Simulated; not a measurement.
# F6HgPd, PBE: a self-consistent calculation at fixed positions

Program: an electronic-structure code (development build), plane waves with its own PAW datasets. The cell is a known structure type with other elements put in, at an estimated volume. It was generated, and needn't be a real material.

## Input

Lengths are in Å, energies in eV and positions fractional. Keys for the starting density, mixing and convergence are left out.

```yaml
crystal:
  lattice:
    - [5.14362, 0.0, 0.0]
    - [-2.57181, 4.454506, 0.0]
    - [-2.57181, 1.484835, 4.856742]
  atoms:
    - { symbol: F, position: [0.25, 0.083, 0.751] }
    - { symbol: F, position: [0.917, 0.416, 0.751] }
    - { symbol: F, position: [0.584, 0.75, 0.751] }
    - { symbol: F, position: [0.75, 0.917, 0.249] }
    - { symbol: F, position: [0.083, 0.584, 0.249] }
    - { symbol: F, position: [0.416, 0.25, 0.249] }
    - { symbol: Hg, position: [0.5, 0.5, 0.5] }
    - { symbol: Pd, position: [0.0, 0.0, 0.0] }
kpoints:
  mp_grid: { grid: [4, 4, 4], shift: [0.0, 0.0, 0.0] }
magnetization:
  spin_polarized: false
scf:
  occupations: { method: fermi_dirac, width: 0.0128 }
  lower_state_search: "off"
hamiltonian:
  pseudopotentials: { kind: paw }
  xc: pbe
basis:
  ecutwfc: 420
```

## Result

- Free energy: -25629.0284 eV per cell, -3203.6285 eV per atom (its zero depends on the PAW datasets)
- Energy extrapolated to zero smearing: -25629.0284 eV per cell
- Valence electrons: 80
- k-points at the start of the run: 14
- Spin: not polarised

Electrons near each atom are the smooth valence density's integral over a sphere (radii in Å: F 0.96, Hg 1.40, Pd 1.40). The spheres may overlap, only waves up to 11 Å⁻¹ are summed, and the values aren't ionic charges.

| Atom | Electrons |
|---|---|
| F 1 | 6.63 |
| F 2 | 6.63 |
| F 3 | 6.63 |
| F 4 | 6.63 |
| F 5 | 6.63 |
| F 6 | 6.63 |
| Hg 7 | 18.72 |
| Pd 8 | 17.01 |

Long-wave Fourier components of the smooth valence density, as its integral over the cell times exp(-iG·r), in electrons:

| h k l | d, Å | Re | Im |
|---|---|---|---|
| 0 0 1 | 4.857 | -1.26 | 0.00 |
| 1 0 0 | 4.260 | -1.38 | 0.00 |
| 1 -1 -1 | 4.260 | -1.38 | 0.00 |
| 0 1 0 | 4.260 | -1.38 | 0.00 |
| 1 0 -1 | 3.800 | 27.6 | 0.00 |
| 0 1 1 | 3.800 | 27.6 | 0.00 |
| 1 -1 0 | 3.800 | 27.6 | 0.00 |
| 1 0 1 | 2.820 | 22.6 | 0.00 |
| 1 -1 -2 | 2.820 | 22.6 | 0.00 |
| 0 1 -1 | 2.820 | 22.6 | 0.00 |
| 1 1 0 | 2.572 | 6.06 | 0.00 |
| 2 -1 -1 | 2.572 | 6.06 | 0.00 |
| 1 -2 -1 | 2.572 | 6.06 | 0.00 |
| 0 1 2 | 2.439 | -0.81 | 0.00 |

This state isn't known to be the ground state.
